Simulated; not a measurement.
# F6CdPt, r2SCAN: a self-consistent calculation at fixed positions

Program: an electronic-structure code (development build), plane waves with its own PAW datasets. The cell matches entry 1536607 of the Crystallography Open Database, at 0.987 times its volume per atom.

## Input

Lengths are in Å, energies in eV and positions fractional. Keys for the starting density, mixing and convergence are left out.

```yaml
crystal:
  lattice:
    - [5.095635, 0.0, 0.0]
    - [-2.547817, 4.412951, 0.0]
    - [-2.547817, 1.470984, 4.853029]
  atoms:
    - { symbol: F, position: [0.248, 0.085, 0.787] }
    - { symbol: F, position: [0.915, 0.376, 0.787] }
    - { symbol: F, position: [0.624, 0.752, 0.787] }
    - { symbol: F, position: [0.752, 0.915, 0.213] }
    - { symbol: F, position: [0.085, 0.624, 0.213] }
    - { symbol: F, position: [0.376, 0.248, 0.213] }
    - { symbol: Cd, position: [0.5, 0.5, 0.5] }
    - { symbol: Pt, position: [0.0, 0.0, 0.0] }
kpoints:
  mp_grid: { grid: [4, 4, 4], shift: [0.0, 0.0, 0.0] }
magnetization:
  spin_polarized: false
scf:
  occupations: { method: fermi_dirac, width: 0.0442 }
  lower_state_search: "off"
hamiltonian:
  pseudopotentials: { kind: paw }
  xc: r2scan
basis:
  ecutwfc: 500
```

## Result

- Free energy: -25661.1821 eV per cell, -3207.6478 eV per atom (its zero depends on the PAW datasets)
- Energy extrapolated to zero smearing: -25661.1821 eV per cell
- Valence electrons: 80
- k-points at the start of the run: 14
- Spin: not polarised

Electrons near each atom are the smooth valence density's integral over a sphere (radii in Å: F 0.96, Cd 1.40, Pt 1.40). The spheres may overlap, only waves up to 11 Å⁻¹ are summed, and the values aren't ionic charges.

| Atom | Electrons |
|---|---|
| F 1 | 6.78 |
| F 2 | 6.78 |
| F 3 | 6.78 |
| F 4 | 6.78 |
| F 5 | 6.78 |
| F 6 | 6.78 |
| Cd 7 | 18.61 |
| Pt 8 | 17.94 |

Long-wave Fourier components of the smooth valence density, as its integral over the cell times exp(-iG·r), in electrons:

| h k l | d, Å | Re | Im |
|---|---|---|---|
| 0 0 1 | 4.853 | 6.47 | 0.00 |
| 1 0 0 | 4.223 | -0.57 | 0.00 |
| 1 -1 -1 | 4.223 | -0.57 | 0.00 |
| 0 1 0 | 4.223 | -0.57 | 0.00 |
| 1 0 -1 | 3.774 | 30.5 | 0.00 |
| 0 1 1 | 3.774 | 30.5 | 0.00 |
| 1 -1 0 | 3.774 | 30.5 | 0.00 |
| 0 1 -1 | 2.808 | 21.0 | 0.00 |
| 1 0 1 | 2.808 | 21.0 | 0.00 |
| 1 -1 -2 | 2.808 | 21.0 | 0.00 |
| 1 1 0 | 2.548 | 6.56 | 0.00 |
| 2 -1 -1 | 2.548 | 6.56 | 0.00 |
| 1 -2 -1 | 2.548 | 6.56 | 0.00 |
| 1 0 -2 | 2.430 | -3.53 | 0.00 |

This state isn't known to be the ground state.
